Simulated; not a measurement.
# Au2, PBE: a self-consistent calculation at fixed positions

Program: an electronic-structure code (development build), plane waves with its own PAW datasets. The system is an isolated atom, molecule or cluster in a periodic box.

## Input

Lengths are in Å, energies in eV and positions fractional. Keys for the starting density, mixing and convergence are left out.

```yaml
crystal:
  lattice:
    - [7.321464, 0.0, 0.0]
    - [0.0, 11.775653, 0.0]
    - [0.0, 0.0, 7.608645]
  atoms:
    - { symbol: Au, position: [0.562472, 0.819422, 0.018128] }
    - { symbol: Au, position: [0.794065, 0.568311, 0.041562] }
kpoints:
  mp_grid: { grid: [1, 1, 1], shift: [0.0, 0.0, 0.0] }
magnetization:
  spin_polarized: false
scf:
  occupations: { method: fermi_dirac }
  lower_state_search: "off"
hamiltonian:
  pseudopotentials: { kind: paw }
  xc: pbe
basis:
  ecutwfc: 420
```

## Result

- Free energy: -26293.6439 eV per cell, -13146.8220 eV per atom (its zero depends on the PAW datasets)
- Energy extrapolated to zero smearing: -26293.6387 eV per cell
- Valence electrons: 38
- k-points at the start of the run: 1
- Spin: not polarised

Electrons near each atom are the smooth valence density's integral over a sphere (radii in Å: Au 1.40). The spheres may overlap, only waves up to 11 Å⁻¹ are summed, and the values aren't ionic charges.

| Atom | Electrons |
|---|---|
| Au 1 | 17.53 |
| Au 2 | 17.53 |

Long-wave Fourier components of the smooth valence density, as its integral over the cell times exp(-iG·r), in electrons:

| h k l | d, Å | Re | Im |
|---|---|---|---|
| 0 1 0 | 11.776 | -8.96 | 24.4 |
| 0 0 1 | 7.609 | 34.2 | -6.50 |
| 1 0 0 | 7.322 | -11.3 | 23.4 |
| 0 1 1 | 6.391 | -4.21 | 25.2 |
| 0 1 -1 | 6.391 | -11.4 | 18.9 |
| 1 1 0 | 6.218 | -23.3 | -24.1 |
| 1 -1 0 | 6.218 | 2.00 | 0.20 |
| 0 2 0 | 5.888 | 0.04 | 0.03 |
| 1 0 1 | 5.276 | -5.82 | 21.6 |
| 1 0 -1 | 5.276 | -15.2 | 20.5 |
| 1 1 1 | 4.815 | -25.4 | -17.9 |
| 1 1 -1 | 4.815 | -16.9 | -25.8 |
| 1 -1 1 | 4.815 | -0.46 | 0.04 |
| 1 -1 -1 | 4.815 | 3.93 | 1.15 |

This state isn't known to be the ground state.
